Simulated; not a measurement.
# Tl2Rh2Y, r2SCAN: a self-consistent calculation at fixed positions

Program: an electronic-structure code (development build), plane waves with its own PAW datasets. The cell is a known structure type with other elements put in, at an estimated volume. It was generated, and needn't be a real material.

## Input

Lengths are in Å, energies in eV and positions fractional. Keys for the starting density, mixing and convergence are left out.

```yaml
crystal:
  lattice:
    - [0.0, 4.51130305, 0.0]
    - [4.51130305, 0.0, 0.0]
    - [2.25565152, 2.25565152, -5.63091224]
  atoms:
    - { symbol: Tl, position: [0.38, 0.38, 0.24] }
    - { symbol: Tl, position: [0.62, 0.62, 0.76] }
    - { symbol: Rh, position: [0.75, 0.25, 0.5] }
    - { symbol: Rh, position: [0.25, 0.75, 0.5] }
    - { symbol: "Y", position: [0.0, 0.0, 0.0] }
kpoints:
  mp_grid: { grid: [4, 4, 3], shift: [0.0, 0.0, 0.0] }
magnetization:
  spin_polarized: false
scf:
  occupations: { method: fermi_dirac, width: 0.1079 }
  lower_state_search: "off"
hamiltonian:
  pseudopotentials: { kind: paw }
  xc: r2scan
basis:
  ecutwfc: 500
```

## Result

- Free energy: -39608.0187 eV per cell, -7921.6037 eV per atom (its zero depends on the PAW datasets)
- Energy extrapolated to zero smearing: -39607.9644 eV per cell
- Valence electrons: 71
- k-points at the start of the run: 17
- Spin: not polarised

Electrons near each atom are the smooth valence density's integral over a sphere (radii in Å: Tl 1.40, Rh 1.40, Y 1.40). The spheres may overlap, only waves up to 11 Å⁻¹ are summed, and the values aren't ionic charges.

| Atom | Electrons |
|---|---|
| Tl 1 | 11.57 |
| Tl 2 | 11.57 |
| Rh 3 | 16.16 |
| Rh 4 | 16.16 |
| Y 5 | 8.59 |

Long-wave Fourier components of the smooth valence density, as its integral over the cell times exp(-iG·r), in electrons:

| h k l | d, Å | Re | Im |
|---|---|---|---|
| 0 0 1 | 5.631 | -20.0 | 0.00 |
| 0 1 0 | 4.188 | -6.39 | 0.00 |
| 0 1 1 | 4.188 | -6.39 | 0.00 |
| 1 0 0 | 4.188 | -6.39 | 0.00 |
| 1 0 1 | 4.188 | -6.39 | 0.00 |
| 1 1 1 | 3.190 | -2.36 | 0.00 |
| 1 -1 0 | 3.190 | -2.36 | 0.00 |
| 0 1 2 | 2.886 | 13.3 | 0.00 |
| 1 0 2 | 2.886 | 13.3 | 0.00 |
| 0 1 -1 | 2.886 | 13.3 | 0.00 |
| 1 0 -1 | 2.886 | 13.3 | 0.00 |
| 0 0 2 | 2.816 | 12.1 | 0.00 |
| 1 1 0 | 2.776 | 25.5 | 0.00 |
| 1 1 2 | 2.776 | 25.5 | 0.00 |

This state isn't known to be the ground state.
